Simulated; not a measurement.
# Ba4Bi4Zn2, PBE: a self-consistent calculation at fixed positions

Program: an electronic-structure code (development build), plane waves with its own PAW datasets. The cell matches entry 4315627 of the Crystallography Open Database, at 0.983 times its volume per atom.

## Input

Lengths are in Å, energies in eV and positions fractional. Keys for the starting density, mixing and convergence are left out.

```yaml
crystal:
  lattice:
    - [0.0, 0.0, 7.048072]
    - [7.121148, -3.618985, 3.524036]
    - [7.121148, 3.618985, -3.524036]
  atoms:
    - { symbol: Ba, position: [0.29327, 0.07086, 0.6574] }
    - { symbol: Ba, position: [0.70673, 0.92914, 0.3426] }
    - { symbol: Ba, position: [0.20673, 0.6574, 0.07086] }
    - { symbol: Ba, position: [0.79327, 0.3426, 0.92914] }
    - { symbol: Bi, position: [0.28871, 0.82502, 0.40244] }
    - { symbol: Bi, position: [0.71129, 0.17498, 0.59756] }
    - { symbol: Bi, position: [0.21129, 0.40244, 0.82502] }
    - { symbol: Bi, position: [0.78871, 0.59756, 0.17498] }
    - { symbol: Zn, position: [0.25, 0.5, 0.5] }
    - { symbol: Zn, position: [0.75, 0.5, 0.5] }
kpoints:
  mp_grid: { grid: [4, 3, 3], shift: [0.5, 0.0, 0.0] }
magnetization:
  spin_polarized: false
scf:
  occupations: { method: fermi_dirac }
  lower_state_search: "off"
hamiltonian:
  pseudopotentials: { kind: paw }
  xc: pbe
basis:
  ecutwfc: 420
```

## Result

- Free energy: -80030.0485 eV per cell, -8003.0049 eV per atom (its zero depends on the PAW datasets)
- Energy extrapolated to zero smearing: -80030.0359 eV per cell
- Valence electrons: 124
- k-points at the start of the run: 12
- Spin: not polarised

Electrons near each atom are the smooth valence density's integral over a sphere (radii in Å: Ba 1.40, Bi 1.40, Zn 1.40). The spheres may overlap, only waves up to 11 Å⁻¹ are summed, and the values aren't ionic charges.

| Atom | Electrons |
|---|---|
| Ba 1 | 7.36 |
| Ba 2 | 7.36 |
| Ba 3 | 7.36 |
| Ba 4 | 7.36 |
| Bi 5 | 12.97 |
| Bi 6 | 12.97 |
| Bi 7 | 12.97 |
| Bi 8 | 12.97 |
| Zn 9 | 11.19 |
| Zn 10 | 11.19 |

Long-wave Fourier components of the smooth valence density, as its integral over the cell times exp(-iG·r), in electrons:

| h k l | d, Å | Re | Im |
|---|---|---|---|
| 0 1 1 | 7.121 | 25.5 | 0.00 |
| 0 0 1 | 6.452 | -26.0 | 0.00 |
| 0 1 0 | 6.452 | -26.0 | 0.00 |
| 1 1 1 | 4.119 | -20.0 | 0.00 |
| 1 -1 -1 | 4.119 | 20.0 | 0.00 |
| 1 0 -2 | 4.119 | -20.0 | 0.00 |
| 1 2 0 | 4.119 | 20.0 | 0.00 |
| 0 1 2 | 3.970 | -18.2 | 0.00 |
| 0 2 1 | 3.970 | -18.2 | 0.00 |
| 0 1 -1 | 3.619 | -30.9 | 0.00 |
| 0 2 2 | 3.561 | -34.9 | 0.00 |
| 2 1 -1 | 3.524 | 36.7 | 0.00 |
| 0 0 2 | 3.226 | 14.9 | 0.00 |
| 0 2 0 | 3.226 | 14.9 | 0.00 |

This state isn't known to be the ground state.
